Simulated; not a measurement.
# Ca2Ti2O6, r2SCAN: a self-consistent calculation at fixed positions

Program: an electronic-structure code (development build), plane waves with its own PAW datasets. The cell matches entry 1567490 of the Crystallography Open Database, at 0.978 times its volume per atom.

## Input

Lengths are in Å, energies in eV and positions fractional. Keys for the starting density, mixing and convergence are left out.

```yaml
crystal:
  lattice:
    - [3.86838744, 3.86838744, 0.0]
    - [3.86838744, -3.86838744, 0.0]
    - [0.0, 0.0, 3.86838744]
  atoms:
    - { symbol: Ca, position: [0.0, 0.0, 0.0] }
    - { symbol: Ca, position: [0.5, 0.5, 0.0] }
    - { symbol: Ti, position: [0.0, 0.5, 0.5] }
    - { symbol: Ti, position: [0.5, 0.0, 0.5] }
    - { symbol: O, position: [0.25, 0.75, 0.5] }
    - { symbol: O, position: [0.75, 0.25, 0.5] }
    - { symbol: O, position: [0.25, 0.25, 0.5] }
    - { symbol: O, position: [0.75, 0.75, 0.5] }
    - { symbol: O, position: [0.0, 0.5, 0.0] }
    - { symbol: O, position: [0.5, 0.0, 0.0] }
kpoints:
  mp_grid: { grid: [4, 4, 5], shift: [0.5, 0.5, 0.5] }
magnetization:
  spin_polarized: false
scf:
  occupations: { method: methfessel_paxton, width: 0.0161 }
hamiltonian:
  pseudopotentials: { kind: paw }
  xc: r2scan
basis:
  ecutwfc: 500
```

## Result

- Free energy: -12081.8195 eV per cell, -1208.1819 eV per atom (its zero depends on the PAW datasets)
- Energy extrapolated to zero smearing: -12081.8195 eV per cell
- Valence electrons: 80
- k-points at the start of the run: 9
- Spin: not polarised

Electrons near each atom are the smooth valence density's integral over a sphere (radii in Å: Ca 1.40, Ti 1.40, O 0.95). The spheres may overlap, only waves up to 11 Å⁻¹ are summed, and the values aren't ionic charges.

| Atom | Electrons |
|---|---|
| Ca 1 | 8.32 |
| Ca 2 | 8.32 |
| Ti 3 | 12.18 |
| Ti 4 | 12.18 |
| O 5 | 5.78 |
| O 6 | 5.78 |
| O 7 | 5.78 |
| O 8 | 5.78 |
| O 9 | 5.78 |
| O 10 | 5.78 |

Long-wave Fourier components of the smooth valence density, as its integral over the cell times exp(-iG·r), in electrons:

| h k l | d, Å | Re | Im |
|---|---|---|---|
| 0 0 1 | 3.868 | -13.8 | 0.00 |
| 1 1 0 | 3.868 | -13.8 | 0.00 |
| 1 -1 0 | 3.868 | -13.8 | 0.00 |
| 0 2 0 | 2.735 | 15.0 | 0.00 |
| 1 1 1 | 2.735 | 15.0 | 0.00 |
| 1 1 -1 | 2.735 | 15.0 | 0.00 |
| 1 -1 1 | 2.735 | 15.0 | 0.00 |
| 1 -1 -1 | 2.735 | 15.0 | 0.00 |
| 2 0 0 | 2.735 | 15.0 | 0.00 |
| 0 2 1 | 2.233 | 18.6 | 0.00 |
| 0 2 -1 | 2.233 | 18.6 | 0.00 |
| 2 0 1 | 2.233 | 18.6 | 0.00 |
| 2 0 -1 | 2.233 | 18.6 | 0.00 |
| 0 0 2 | 1.934 | 33.3 | 0.00 |

This state isn't known to be the ground state.
